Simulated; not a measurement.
# Si2Sb2Na2, r2SCAN: a self-consistent calculation at fixed positions

Program: an electronic-structure code (development build), plane waves with its own PAW datasets. The cell is a known structure type with other elements put in, then strained and with its atoms displaced. It was generated, and needn't be a real material.

## Input

Lengths are in Å, energies in eV and positions fractional. Keys for the starting density, mixing and convergence are left out.

```yaml
crystal:
  lattice:
    - [1.831838, 3.347841, -0.074427]
    - [-1.98067, 3.433768, -0.027438]
    - [-0.137702, -0.172348, 11.356228]
  atoms:
    - { symbol: Si, position: [0.991355, 0.002409, 0.352498] }
    - { symbol: Si, position: [0.994277, 0.006639, 0.851436] }
    - { symbol: Sb, position: [0.315536, 0.361307, 0.475845] }
    - { symbol: Sb, position: [0.725546, 0.64733, 0.968317] }
    - { symbol: Na, position: [0.664869, 0.651585, 0.656132] }
    - { symbol: Na, position: [0.308253, 0.364246, 0.165624] }
kpoints:
  mp_grid: { grid: [6, 5, 2], shift: [0.0, 0.5, 0.5] }
magnetization:
  spin_polarized: false
scf:
  occupations: { method: fermi_dirac }
  lower_state_search: "off"
hamiltonian:
  pseudopotentials: { kind: paw }
  xc: r2scan
basis:
  ecutwfc: 500
```

## Result

- Free energy: -17253.8936 eV per cell, -2875.6489 eV per atom (its zero depends on the PAW datasets)
- Energy extrapolated to zero smearing: -17253.8920 eV per cell
- Valence electrons: 56
- k-points at the start of the run: 30
- Spin: not polarised

Electrons near each atom are the smooth valence density's integral over a sphere (radii in Å: Si 1.40, Sb 1.40, Na 1.40). The spheres may overlap, only waves up to 11 Å⁻¹ are summed, and the values aren't ionic charges.

| Atom | Electrons |
|---|---|
| Si 1 | 3.22 |
| Si 2 | 3.27 |
| Sb 3 | 13.28 |
| Sb 4 | 13.30 |
| Na 5 | 8.29 |
| Na 6 | 8.28 |

Long-wave Fourier components of the smooth valence density, as its integral over the cell times exp(-iG·r), in electrons:

| h k l | d, Å | Re | Im |
|---|---|---|---|
| 0 0 1 | 11.350 | -0.57 | 0.41 |
| 0 0 2 | 5.675 | 15.1 | -0.30 |
| 0 0 3 | 3.783 | -0.89 | 2.51 |
| 1 1 0 | 3.387 | -14.2 | 1.60 |
| 0 1 0 | 3.386 | -17.8 | 0.67 |
| 1 1 -1 | 3.273 | -15.6 | -8.55 |
| 1 0 0 | 3.258 | -8.45 | 0.31 |
| 0 1 1 | 3.251 | -11.3 | 9.39 |
| 0 1 -1 | 3.238 | 12.0 | 8.55 |
| 1 1 1 | 3.218 | 10.6 | -8.75 |
| 1 0 -1 | 3.162 | 16.4 | 11.5 |
| 1 0 1 | 3.101 | -10.3 | 10.3 |
| 1 1 -2 | 2.949 | -7.08 | -2.45 |
| 0 1 2 | 2.917 | -7.27 | 5.94 |

This state isn't known to be the ground state.
